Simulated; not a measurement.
# Cu2S2, LDA with on-site exact exchange: a self-consistent calculation at fixed positions

Program: an electronic-structure code (development build), plane waves with its own PAW datasets. The cell is a known structure type with other elements put in, at an estimated volume. It was generated, and needn't be a real material.

## Input

Lengths are in Å, energies in eV and positions fractional. Keys for the starting density, mixing and convergence are left out.

```yaml
crystal:
  lattice:
    - [3.71484862, 0.0, 0.0]
    - [-1.8574248, 3.21715841, 0.0]
    - [0.0, 0.0, 6.08406522]
  atoms:
    - { symbol: Cu, position: [0.3333, 0.6667, 0.0] }
    - { symbol: Cu, position: [0.6666, 0.3333, 0.5] }
    - { symbol: S, position: [0.3333, 0.6667, 0.3748] }
    - { symbol: S, position: [0.6666, 0.3333, 0.8748] }
kpoints:
  mp_grid: { grid: [6, 6, 3], shift: [0.0, 0.0, 0.0] }
magnetization:
  spin_polarized: false
scf:
  occupations: { method: fermi_dirac }
hamiltonian:
  pseudopotentials: { kind: paw }
  xc: lda
  hubbard:
    projectors: all-electron-ortho-atomic
    sites: [{ species: Cu, l: d, exx: { coeff: 0.13 } }]
basis:
  ecutwfc: 420
```

## Result

- Free energy: -14841.7606 eV per cell, -3710.4401 eV per atom (its zero depends on the PAW datasets)
- Energy extrapolated to zero smearing: -14841.6962 eV per cell
- Valence electrons: 50
- k-points at the start of the run: 26
- Spin: not polarised

Electrons near each atom are the smooth valence density's integral over a sphere (radii in Å: Cu 1.40, S 1.32). The spheres may overlap, only waves up to 11 Å⁻¹ are summed, and the values aren't ionic charges.

| Atom | Electrons |
|---|---|
| Cu 1 | 18.86 |
| Cu 2 | 18.86 |
| S 3 | 5.35 |
| S 4 | 5.35 |

Eigenvalues of the Hubbard occupation matrices (for one spin):

- Cu 1 3d: 0.94 0.94 0.95 0.99 0.99
- Cu 2 3d: 0.94 0.94 0.95 0.99 0.99

Long-wave Fourier components of the smooth valence density, as its integral over the cell times exp(-iG·r), in electrons:

| h k l | d, Å | Re | Im |
|---|---|---|---|
| 0 1 0 | 3.217 | -17.8 | 0.00 |
| 1 0 0 | 3.217 | -17.8 | -0.01 |
| 1 -1 0 | 3.217 | -17.8 | -0.01 |
| 0 0 2 | 3.042 | 29.2 | 5.23 |
| 0 1 1 | 2.844 | 2.85 | 21.7 |
| 0 1 -1 | 2.844 | -2.85 | 21.7 |
| 1 0 1 | 2.844 | -2.84 | -21.7 |
| 1 0 -1 | 2.844 | 2.86 | -21.7 |
| 1 -1 1 | 2.844 | 2.84 | 21.7 |
| 1 -1 -1 | 2.844 | -2.86 | 21.7 |
| 0 1 2 | 2.210 | -12.2 | -1.20 |
| 0 1 -2 | 2.210 | -12.2 | 1.20 |
| 1 0 2 | 2.210 | -12.2 | -1.21 |
| 1 0 -2 | 2.210 | -12.2 | 1.20 |

This state isn't known to be the ground state.
